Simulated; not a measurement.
# Ag2O2Cu, PBE0: a self-consistent calculation at fixed positions

Program: an electronic-structure code (development build), plane waves with its own PAW datasets. The cell is a known structure type with other elements put in, at an estimated volume. It was generated, and needn't be a real material.

## Input

Lengths are in Å, energies in eV and positions fractional. Keys for the starting density, mixing and convergence are left out.

```yaml
crystal:
  lattice:
    - [2.91549256, 0.0, 0.0]
    - [-1.45774628, 2.52489254, 0.0]
    - [-1.45774628, 0.84163085, 8.03230154]
  atoms:
    - { symbol: Ag, position: [0.2137, 0.7863, 0.6411] }
    - { symbol: Ag, position: [0.7863, 0.2137, 0.3589] }
    - { symbol: O, position: [0.3762, 0.6238, 0.1286] }
    - { symbol: O, position: [0.6238, 0.3762, 0.8714] }
    - { symbol: Cu, position: [0.0, 0.0, 0.0], spin: 1.0 }
kpoints:
  mp_grid: { grid: [7, 7, 3], shift: [0, 0, 0] }
magnetization:
  spin_polarized: true
scf:
  occupations: { method: fermi_dirac }
hamiltonian:
  pseudopotentials: { kind: paw }
  xc: pbe0
basis:
  ecutwfc: 420
```

## Result

- Free energy: -22941.0595 eV per cell, -4588.2119 eV per atom (its zero depends on the PAW datasets)
- Energy extrapolated to zero smearing: -22941.0565 eV per cell
- Valence electrons: 69
- k-points at the start of the run: 44
- Spin: collinear
- Total spin moment of the cell: about 1.8 μB

Electrons near each atom are the smooth valence density's integral over a sphere (radii in Å: Ag 1.40, O 0.95, Cu 1.40). The spheres may overlap, only waves up to 11 Å⁻¹ are summed, and the values aren't ionic charges. The spin moments are the program's own, from other spheres that don't overlap.

| Atom | Electrons | Spin moment, μB |
|---|---|---|
| Ag 1 | 18.05 | 0.00 |
| Ag 2 | 18.05 | 0.00 |
| O 3 | 5.66 | 0.40 |
| O 4 | 5.66 | 0.40 |
| Cu 5 | 19.35 | 1.03 |

Long-wave Fourier components of the smooth valence density, as its integral over the cell times exp(-iG·r), in electrons:

| h k l | d, Å | Re | Im |
|---|---|---|---|
| 0 0 1 | 8.032 | 3.58 | 0.00 |
| 0 0 2 | 4.016 | 9.65 | 0.00 |
| 0 0 3 | 2.677 | 27.8 | 0.00 |
| 0 1 0 | 2.511 | 12.5 | 0.00 |
| 1 0 0 | 2.511 | 12.5 | 0.00 |
| 1 -1 -1 | 2.511 | 12.5 | 0.00 |
| 0 1 1 | 2.471 | -6.15 | 0.00 |
| 1 0 -1 | 2.471 | -6.15 | 0.00 |
| 1 -1 0 | 2.471 | -6.15 | 0.00 |
| 0 1 -1 | 2.329 | 17.7 | 0.00 |
| 1 0 1 | 2.329 | 17.7 | 0.00 |
| 1 -1 -2 | 2.329 | 17.7 | 0.00 |
| 0 1 2 | 2.236 | 35.0 | 0.00 |
| 1 -1 1 | 2.236 | 35.0 | 0.00 |

This state isn't known to be the ground state.
